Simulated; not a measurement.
# SnB4O12Mg2, r2SCAN: a self-consistent calculation at fixed positions

Program: an electronic-structure code (development build), plane waves with its own PAW datasets. The cell is a crystal's, with a point defect. It was generated, and needn't be a real material.

## Input

Lengths are in Å, energies in eV and positions fractional. Keys for the starting density, mixing and convergence are left out.

```yaml
crystal:
  lattice:
    - [7.012777, 4.053656, 0.00118]
    - [-2.340643, 4.058939, 0.002549]
    - [-2.339841, 1.356551, 4.946889]
  atoms:
    - { symbol: Sn, position: [0.250361, 0.262993, 0.480179] }
    - { symbol: B, position: [0.13825, 0.605842, 0.809733] }
    - { symbol: B, position: [0.633616, 0.104661, 0.789736] }
    - { symbol: B, position: [0.359823, 0.90199, 0.191781] }
    - { symbol: B, position: [0.873298, 0.393657, 0.206933] }
    - { symbol: O, position: [0.262161, 0.504766, 0.724196] }
    - { symbol: O, position: [0.742713, 0.034995, 0.717837] }
    - { symbol: O, position: [0.133604, 0.899049, 0.765878] }
    - { symbol: O, position: [0.60417, 0.412935, 0.717301] }
    - { symbol: O, position: [0.497943, 0.971341, 0.758521] }
    - { symbol: O, position: [0.993302, 0.466745, 0.774402] }
    - { symbol: O, position: [0.22703, 0.002984, 0.256236] }
    - { symbol: O, position: [0.740795, 0.50101, 0.252479] }
    - { symbol: O, position: [0.362499, 0.596984, 0.263347] }
    - { symbol: O, position: [0.899802, 0.0759, 0.302054] }
    - { symbol: O, position: [0.000319, 0.507337, 0.281466] }
    - { symbol: O, position: [0.518164, 0.008077, 0.289553] }
    - { symbol: Mg, position: [0.97659, 0.010673, 0.003838] }
    - { symbol: Mg, position: [0.500178, 0.53618, 0.984148] }
kpoints:
  mp_grid: { grid: [3, 4, 4], shift: [0.5, 0.0, 0.5] }
magnetization:
  spin_polarized: false
scf:
  occupations: { method: fermi_dirac }
  lower_state_search: "off"
hamiltonian:
  pseudopotentials: { kind: paw }
  xc: r2scan
basis:
  ecutwfc: 500
```

## Result

- Free energy: -17338.1929 eV per cell, -912.5365 eV per atom (its zero depends on the PAW datasets)
- Energy extrapolated to zero smearing: -17338.0161 eV per cell
- Valence electrons: 118
- k-points at the start of the run: 24
- Spin: not polarised

Electrons near each atom are the smooth valence density's integral over a sphere (radii in Å: Sn 1.40, B 1.15, O 0.95, Mg 1.40). The spheres may overlap, only waves up to 11 Å⁻¹ are summed, and the values aren't ionic charges.

| Atom | Electrons |
|---|---|
| Sn 1 | 12.45 |
| B 2 | 5.85 |
| B 3 | 7.20 |
| B 4 | 5.43 |
| B 5 | 6.53 |
| O 6 | 5.91 |
| O 7 | 5.95 |
| O 8 | 5.96 |
| O 9 | 5.75 |
| O 10 | 5.99 |
| O 11 | 5.79 |
| O 12 | 5.93 |
| O 13 | 5.77 |
| O 14 | 6.04 |
| O 15 | 5.74 |
| O 16 | 6.03 |
| O 17 | 5.63 |
| Mg 18 | 9.41 |
| Mg 19 | 9.47 |

Long-wave Fourier components of the smooth valence density, as its integral over the cell times exp(-iG·r), in electrons:

| h k l | d, Å | Re | Im |
|---|---|---|---|
| 1 0 0 | 7.815 | 0.02 | -12.1 |
| 0 0 1 | 4.946 | 1.95 | -0.45 |
| 1 0 -1 | 4.787 | 2.19 | 13.1 |
| 0 1 1 | 4.236 | -0.06 | 11.6 |
| 0 1 0 | 4.233 | -0.59 | -8.92 |
| 1 1 0 | 3.913 | 7.68 | -1.10 |
| 1 -1 -1 | 3.911 | 7.80 | 3.16 |
| 2 0 0 | 3.907 | 6.72 | -0.22 |
| 1 0 1 | 3.756 | -0.06 | 4.76 |
| 1 1 1 | 3.562 | 4.10 | -1.78 |
| 1 -1 0 | 3.556 | 3.50 | 5.52 |
| 2 0 -1 | 3.554 | 3.24 | -0.94 |
| 2 1 0 | 3.049 | 0.86 | 6.94 |
| 2 -1 -1 | 3.046 | -1.60 | 12.1 |

This state isn't known to be the ground state.
